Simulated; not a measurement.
# V2O4, PBE +U: a self-consistent calculation at fixed positions

Program: an electronic-structure code (development build), plane waves with its own PAW datasets. The cell is a known structure type with other elements put in, at an estimated volume. It was generated, and needn't be a real material.

## Input

Lengths are in Å, energies in eV and positions fractional. Keys for the starting density, mixing and convergence are left out.

```yaml
crystal:
  lattice:
    - [4.54889768, 0.0, 0.0]
    - [0.0, 4.54889768, 0.0]
    - [0.0, 0.0, 2.99022551]
  atoms:
    - { symbol: V, position: [0.0, 0.0, 0.0], spin: 1.0 }
    - { symbol: V, position: [0.5, 0.5, 0.5], spin: 1.0 }
    - { symbol: O, position: [0.304, 0.304, 0.0] }
    - { symbol: O, position: [0.696, 0.696, 0.0] }
    - { symbol: O, position: [0.804, 0.196, 0.5] }
    - { symbol: O, position: [0.196, 0.804, 0.5] }
kpoints:
  mp_grid: { grid: [4, 4, 6], shift: [0.5, 0.5, 0.5] }
magnetization:
  spin_polarized: true
scf:
  occupations: { method: fermi_dirac, width: 0.0251 }
hamiltonian:
  pseudopotentials: { kind: paw }
  xc: pbe
  hubbard:
    projectors: all-electron-ortho-atomic
    sites: [{ species: V, l: d, u_eff: 6.71 }]
basis:
  ecutwfc: 420
```

## Result

- Free energy: -8087.7392 eV per cell, -1347.9565 eV per atom (its zero depends on the PAW datasets)
- Energy extrapolated to zero smearing: -8087.7392 eV per cell
- Valence electrons: 50
- k-points at the start of the run: 9
- Spin: collinear
- Total spin moment of the cell: about 2.0 μB

Electrons near each atom are the smooth valence density's integral over a sphere (radii in Å: V 1.40, O 0.95). The spheres may overlap, only waves up to 11 Å⁻¹ are summed, and the values aren't ionic charges. The spin moments are the program's own, from other spheres that don't overlap.

| Atom | Electrons | Spin moment, μB |
|---|---|---|
| V 1 | 12.95 | 0.92 |
| V 2 | 12.95 | 0.92 |
| O 3 | 5.77 | -0.08 |
| O 4 | 5.77 | -0.08 |
| O 5 | 5.77 | -0.08 |
| O 6 | 5.77 | -0.08 |

Long-wave Fourier components of the smooth valence density, as its integral over the cell times exp(-iG·r), in electrons:

| h k l | d, Å | Re | Im |
|---|---|---|---|
| 1 1 0 | 3.217 | 18.9 | 0.00 |
| 1 -1 0 | 3.217 | 18.9 | 0.00 |
| 0 1 1 | 2.499 | 8.75 | 0.00 |
| 0 1 -1 | 2.499 | 8.75 | 0.00 |
| 1 0 1 | 2.499 | 8.75 | 0.00 |
| 1 0 -1 | 2.499 | 8.75 | 0.00 |
| 0 2 0 | 2.274 | 1.88 | 0.00 |
| 2 0 0 | 2.274 | 1.88 | 0.00 |
| 1 1 1 | 2.190 | -12.1 | 0.00 |
| 1 1 -1 | 2.190 | -12.1 | 0.00 |
| 1 -1 1 | 2.190 | 12.1 | 0.00 |
| 1 -1 -1 | 2.190 | 12.1 | 0.00 |
| 1 2 0 | 2.034 | 7.57 | 0.00 |
| 1 -2 0 | 2.034 | -7.57 | 0.00 |

This state isn't known to be the ground state.
